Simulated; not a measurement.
# Sb2Na6, r2SCAN: a self-consistent calculation at fixed positions

Program: an electronic-structure code (development build), plane waves with its own PAW datasets. The cell is strained, with displaced atoms. It was generated, and needn't be a real material.

## Input

Lengths are in Å, energies in eV and positions fractional. Keys for the starting density, mixing and convergence are left out.

```yaml
crystal:
  lattice:
    - [5.340242, 0.003891, -0.001152]
    - [-2.666752, 4.615252, 0.003855]
    - [-0.002043, 0.006714, 9.453673]
  atoms:
    - { symbol: Sb, position: [0.348954, 0.669065, 0.279999] }
    - { symbol: Sb, position: [0.648458, 0.295907, 0.757071] }
    - { symbol: Na, position: [0.062116, 0.044081, 0.245043] }
    - { symbol: Na, position: [0.007795, 0.988708, 0.76378] }
    - { symbol: Na, position: [0.31813, 0.661474, 0.582336] }
    - { symbol: Na, position: [0.671643, 0.353007, 0.073688] }
    - { symbol: Na, position: [0.358541, 0.675173, 0.917134] }
    - { symbol: Na, position: [0.64188, 0.293425, 0.423816] }
kpoints:
  mp_grid: { grid: [4, 4, 2], shift: [0.5, 0.5, 0.5] }
magnetization:
  spin_polarized: false
scf:
  occupations: { method: gaussian, width: 0.0278 }
  lower_state_search: "off"
hamiltonian:
  pseudopotentials: { kind: paw }
  xc: r2scan
basis:
  ecutwfc: 500
```

## Result

- Free energy: -21934.2202 eV per cell, -2741.7775 eV per atom (its zero depends on the PAW datasets)
- Energy extrapolated to zero smearing: -21934.2202 eV per cell
- Valence electrons: 84
- k-points at the start of the run: 16
- Spin: not polarised

Electrons near each atom are the smooth valence density's integral over a sphere (radii in Å: Sb 1.40, Na 1.40). The spheres may overlap, only waves up to 11 Å⁻¹ are summed, and the values aren't ionic charges.

| Atom | Electrons |
|---|---|
| Sb 1 | 13.17 |
| Sb 2 | 13.17 |
| Na 3 | 8.30 |
| Na 4 | 8.29 |
| Na 5 | 8.27 |
| Na 6 | 8.24 |
| Na 7 | 8.23 |
| Na 8 | 8.25 |

Long-wave Fourier components of the smooth valence density, as the integral over the cell of the density times exp(-iG·r), in electrons:

| h k l | d, Å | Re | Im |
|---|---|---|---|
| 0 0 1 | 9.454 | -1.00 | 0.92 |
| 0 0 2 | 4.727 | -21.7 | 6.57 |
| 1 0 0 | 4.626 | -15.8 | -3.58 |
| 1 -1 0 | 4.620 | -12.1 | -0.33 |
| 0 1 0 | 4.617 | -8.45 | -2.72 |
| 1 0 1 | 4.156 | -7.35 | 3.70 |
| 1 0 -1 | 4.154 | 10.1 | 3.47 |
| 1 -1 -1 | 4.153 | -3.43 | -0.33 |
| 0 1 1 | 4.151 | 5.60 | 0.71 |
| 1 -1 1 | 4.149 | 10.3 | -4.79 |
| 0 1 -1 | 4.146 | -5.60 | -2.79 |
| 1 0 2 | 3.307 | -8.67 | -0.64 |
| 1 -1 -2 | 3.306 | -8.19 | 1.66 |
| 1 0 -2 | 3.305 | -12.2 | 7.37 |

This state isn't known to be the ground state.
